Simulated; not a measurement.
# Pb2O6Rb4, a composed functional: a self-consistent calculation at fixed positions

Program: an electronic-structure code (development build), plane waves with its own PAW datasets. The cell is a slab in vacuum. It was generated, and needn't be a real material.

## Input

Lengths are in Å, energies in eV and positions fractional. Keys for the starting density, mixing and convergence are left out.

```yaml
crystal:
  lattice:
    - [8.716378, 0.0, 0.0]
    - [-1.92632, 6.269406, 0.0]
    - [0.0, 0.0, 14.411373]
  atoms:
    - { symbol: Pb, position: [0.499248, 0.236279, 0.250933] }
    - { symbol: Pb, position: [0.166109, 0.995384, 0.157011] }
    - { symbol: O, position: [0.033904, 0.174645, 0.091026] }
    - { symbol: O, position: [0.395555, 0.975254, 0.166396] }
    - { symbol: O, position: [0.160203, 0.898747, 0.026579] }
    - { symbol: O, position: [0.262887, 0.263861, 0.24192] }
    - { symbol: O, position: [0.685447, 0.495229, 0.182416] }
    - { symbol: O, position: [0.041972, 0.756048, 0.261164] }
    - { symbol: Rb, position: [0.87445, 0.510437, 0.038166] }
    - { symbol: Rb, position: [0.324352, 0.568015, 0.074267] }
    - { symbol: Rb, position: [0.710805, 0.888894, 0.133577] }
    - { symbol: Rb, position: [0.958918, 0.352969, 0.271809] }
kpoints:
  mp_grid: { grid: [2, 3, 1], shift: [0.5, 0.0, 0.0] }
magnetization:
  spin_polarized: false
scf:
  occupations: { method: fermi_dirac, width: 0.034 }
  lower_state_search: "off"
hamiltonian:
  pseudopotentials: { kind: paw }
  xc: { exchange: { slater: 0.29, rpw86: 0.71 }, correlation: pbe }
basis:
  ecutwfc: 420
```

## Result

- Free energy: -40099.0486 eV per cell, -3341.5874 eV per atom (its zero depends on the PAW datasets)
- Energy extrapolated to zero smearing: -40098.9948 eV per cell
- Valence electrons: 100
- k-points at the start of the run: 3
- Spin: not polarised

Electrons near each atom are the smooth valence density's integral over a sphere (radii in Å: Pb 1.40, O 0.95, Rb 1.40). The spheres may overlap, only waves up to 11 Å⁻¹ are summed, and the values aren't ionic charges.

| Atom | Electrons |
|---|---|
| Pb 1 | 12.15 |
| Pb 2 | 12.48 |
| O 3 | 5.48 |
| O 4 | 5.65 |
| O 5 | 5.50 |
| O 6 | 5.59 |
| O 7 | 5.48 |
| O 8 | 5.42 |
| Rb 9 | 7.46 |
| Rb 10 | 7.44 |
| Rb 11 | 7.47 |
| Rb 12 | 7.47 |

Long-wave Fourier components of the smooth valence density, as its integral over the cell times exp(-iG·r), in electrons:

| h k l | d, Å | Re | Im |
|---|---|---|---|
| 0 0 1 | 14.411 | 44.1 | -72.6 |
| 1 0 0 | 8.332 | 8.84 | -14.9 |
| 1 0 1 | 7.213 | -2.46 | -9.02 |
| 1 0 -1 | 7.213 | 17.9 | -6.53 |
| 0 0 2 | 7.206 | -24.5 | -42.7 |
| 0 1 0 | 6.269 | 7.16 | -9.85 |
| 1 -1 0 | 5.913 | 2.52 | -24.3 |
| 0 1 1 | 5.749 | -7.95 | -1.46 |
| 0 1 -1 | 5.749 | 18.6 | 12.7 |
| 1 -1 1 | 5.470 | -17.1 | -9.12 |
| 1 -1 -1 | 5.470 | 22.8 | -2.43 |
| 1 0 2 | 5.450 | 2.00 | 1.07 |
| 1 0 -2 | 5.450 | 16.4 | 3.37 |
| 0 0 3 | 4.804 | -13.2 | 4.62 |

This state isn't known to be the ground state.
